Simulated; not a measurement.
# C6NSiH9, a composed functional: a self-consistent calculation at fixed positions

Program: an electronic-structure code (development build), plane waves with its own PAW datasets. The system is an isolated atom, molecule or cluster in a periodic box.

## Input

Lengths are in Å, energies in eV and positions fractional. Keys for the starting density, mixing and convergence are left out.

```yaml
crystal:
  lattice:
    - [16.117584, 0.0, 0.0]
    - [0.0, 18.728948, 0.0]
    - [0.0, 0.0, 15.126961]
  atoms:
    - { symbol: C, position: [0.436524421, 0.482801733, 0.440510996] }
    - { symbol: C, position: [0.436718031, 0.405055782, 0.456887006] }
    - { symbol: C, position: [0.501636763, 0.375255734, 0.454929226] }
    - { symbol: C, position: [0.588584117, 0.405854268, 0.444985869] }
    - { symbol: "N", position: [0.573545626, 0.482815091, 0.43949839] }
    - { symbol: C, position: [0.500795995, 0.517813559, 0.445049139] }
    - { symbol: C, position: [0.497667366, 0.605141844, 0.441677484] }
    - { symbol: Si, position: [0.462646798, 0.638399575, 0.56072464] }
    - { symbol: H, position: [0.365221586, 0.505219935, 0.454462217] }
    - { symbol: H, position: [0.377132143, 0.375336627, 0.454857815] }
    - { symbol: H, position: [0.50808843, 0.314298996, 0.448037011] }
    - { symbol: H, position: [0.634778414, 0.392893908, 0.451860129] }
    - { symbol: H, position: [0.456263495, 0.6138863, 0.389138926] }
    - { symbol: H, position: [0.565794716, 0.62462898, 0.427455872] }
    - { symbol: H, position: [0.442837927, 0.57127376, 0.610861074] }
    - { symbol: H, position: [0.542900311, 0.668088026, 0.584630651] }
    - { symbol: H, position: [0.413117292, 0.685701004, 0.546559141] }
kpoints:
  mp_grid: { grid: [1, 1, 1], shift: [0.0, 0.0, 0.0] }
magnetization:
  spin_polarized: false
scf:
  occupations: { method: gaussian, width: 0.0108 }
  lower_state_search: "off"
hamiltonian:
  pseudopotentials: { kind: paw }
  xc: { exchange: r2scan, correlation: pbe }
total_charge: 1
basis:
  ecutwfc: 500
```

## Result

- Free energy: -2662.9620 eV per cell, -156.6448 eV per atom (its zero depends on the PAW datasets)
- Energy extrapolated to zero smearing: -2662.9590 eV per cell
- Valence electrons: 41
- k-points at the start of the run: 1
- Spin: not polarised

Electrons near each atom are the smooth valence density's integral over a sphere (radii in Å: C 1.06, N 1.02, Si 1.40, H 0.66). The spheres may overlap, only waves up to 11 Å⁻¹ are summed, and the values aren't ionic charges.

| Atom | Electrons |
|---|---|
| C 1 | 4.77 |
| C 2 | 4.99 |
| C 3 | 4.88 |
| C 4 | 4.58 |
| N 5 | 5.18 |
| C 6 | 5.04 |
| C 7 | 4.29 |
| Si 8 | 4.27 |
| H 9 | 0.71 |
| H 10 | 0.83 |
| H 11 | 0.79 |
| H 12 | 1.35 |
| H 13 | 0.93 |
| H 14 | 0.77 |
| H 15 | 0.72 |
| H 16 | 0.75 |
| H 17 | 0.92 |

Long-wave Fourier components of the smooth valence density, as its integral over the cell times exp(-iG·r), in electrons:

| h k l | d, Å | Re | Im |
|---|---|---|---|
| 0 1 0 | 18.729 | -33.1 | -0.89 |
| 1 0 0 | 16.118 | -37.2 | -0.69 |
| 0 0 1 | 15.127 | -37.3 | -8.65 |
| 1 1 0 | 12.217 | 31.3 | 0.66 |
| 1 -1 0 | 12.217 | 28.7 | -0.06 |
| 0 1 1 | 11.768 | 26.9 | 9.20 |
| 0 1 -1 | 11.768 | 33.4 | -6.64 |
| 1 0 1 | 11.030 | 34.8 | 8.42 |
| 1 0 -1 | 11.030 | 33.0 | -7.18 |
| 1 1 1 | 9.504 | -26.3 | -8.03 |
| 1 1 -1 | 9.504 | -30.6 | 6.01 |
| 1 -1 1 | 9.504 | -29.6 | -6.74 |
| 1 -1 -1 | 9.504 | -22.6 | 7.76 |
| 0 2 0 | 9.364 | 15.3 | 2.88 |

This state isn't known to be the ground state.
